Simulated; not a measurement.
# O6Cu3LuBa2, a composed functional: a self-consistent calculation at fixed positions

Program: an electronic-structure code (development build), plane waves with its own PAW datasets. The cell is strained, with displaced atoms. It was generated, and needn't be a real material.

## Input

Lengths are in Å, energies in eV and positions fractional. Keys for the starting density, mixing and convergence are left out.

```yaml
crystal:
  lattice:
    - [3.663934, -0.129556, -0.148389]
    - [-0.129556, 3.850322, -0.062207]
    - [-0.457583, -0.191826, 11.592608]
  atoms:
    - { symbol: O, position: [0.000529, 0.985508, 0.153687] }
    - { symbol: O, position: [0.9961, 0.000913, 0.849671] }
    - { symbol: Cu, position: [0.004434, 0.004085, 0.363308] }
    - { symbol: Cu, position: [0.006352, 0.005595, 0.635523] }
    - { symbol: Lu, position: [0.513021, 0.490615, 0.500641] }
    - { symbol: Ba, position: [0.501871, 0.494158, 0.194299] }
    - { symbol: Ba, position: [0.489051, 0.49775, 0.804961] }
    - { symbol: Cu, position: [0.998774, 0.00595, 0.999898] }
    - { symbol: O, position: [0.9997, 0.506219, 0.383303] }
    - { symbol: O, position: [0.501216, 0.002297, 0.385641] }
    - { symbol: O, position: [0.986387, 0.494748, 0.619953] }
    - { symbol: O, position: [0.490898, 0.997093, 0.619963] }
kpoints:
  mp_grid: { grid: [5, 5, 2], shift: [0.0, 0.5, 0.5] }
magnetization:
  spin_polarized: false
scf:
  occupations: { method: fermi_dirac }
  lower_state_search: "off"
hamiltonian:
  pseudopotentials: { kind: paw }
  xc:
    exchange: { pbe: { weight: 1.0, kappa: 0.839, mu: 0.1524 } }
    correlation: lyp
basis:
  ecutwfc: 420
```

## Result

- Free energy: -49558.5241 eV per cell, -4129.8770 eV per atom (its zero depends on the PAW datasets)
- Energy extrapolated to zero smearing: -49558.4980 eV per cell
- Valence electrons: 138
- k-points at the start of the run: 25
- Spin: not polarised

Electrons near each atom are the smooth valence density's integral over a sphere (radii in Å: O 0.95, Cu 1.40, Lu 1.40, Ba 1.40). The spheres may overlap, only waves up to 11 Å⁻¹ are summed, and the values aren't ionic charges.

| Atom | Electrons |
|---|---|
| O 1 | 5.68 |
| O 2 | 5.70 |
| Cu 3 | 19.57 |
| Cu 4 | 19.63 |
| Lu 5 | 23.18 |
| Ba 6 | 7.45 |
| Ba 7 | 7.45 |
| Cu 8 | 19.43 |
| O 9 | 5.74 |
| O 10 | 5.76 |
| O 11 | 5.75 |
| O 12 | 5.76 |

Long-wave Fourier components of the smooth valence density, as its integral over the cell times exp(-iG·r), in electrons:

| h k l | d, Å | Re | Im |
|---|---|---|---|
| 0 0 1 | 11.559 | -34.3 | 0.21 |
| 0 0 2 | 5.779 | 21.8 | -0.22 |
| 0 0 3 | 3.853 | 16.7 | 0.29 |
| 0 1 0 | 3.841 | 28.5 | -2.48 |
| 0 1 -1 | 3.686 | 16.3 | 1.44 |
| 1 0 0 | 3.648 | 28.6 | 0.64 |
| 0 1 1 | 3.606 | 17.3 | 1.13 |
| 1 0 -1 | 3.564 | 16.5 | -0.61 |
| 1 0 1 | 3.401 | 16.8 | -1.14 |
| 0 1 -2 | 3.255 | -4.05 | -1.72 |
| 1 0 -2 | 3.205 | -4.31 | 1.60 |
| 0 1 2 | 3.146 | -4.07 | -1.24 |
| 1 0 2 | 2.978 | -4.54 | 2.02 |
| 0 0 4 | 2.890 | -19.2 | 0.63 |

This state isn't known to be the ground state.
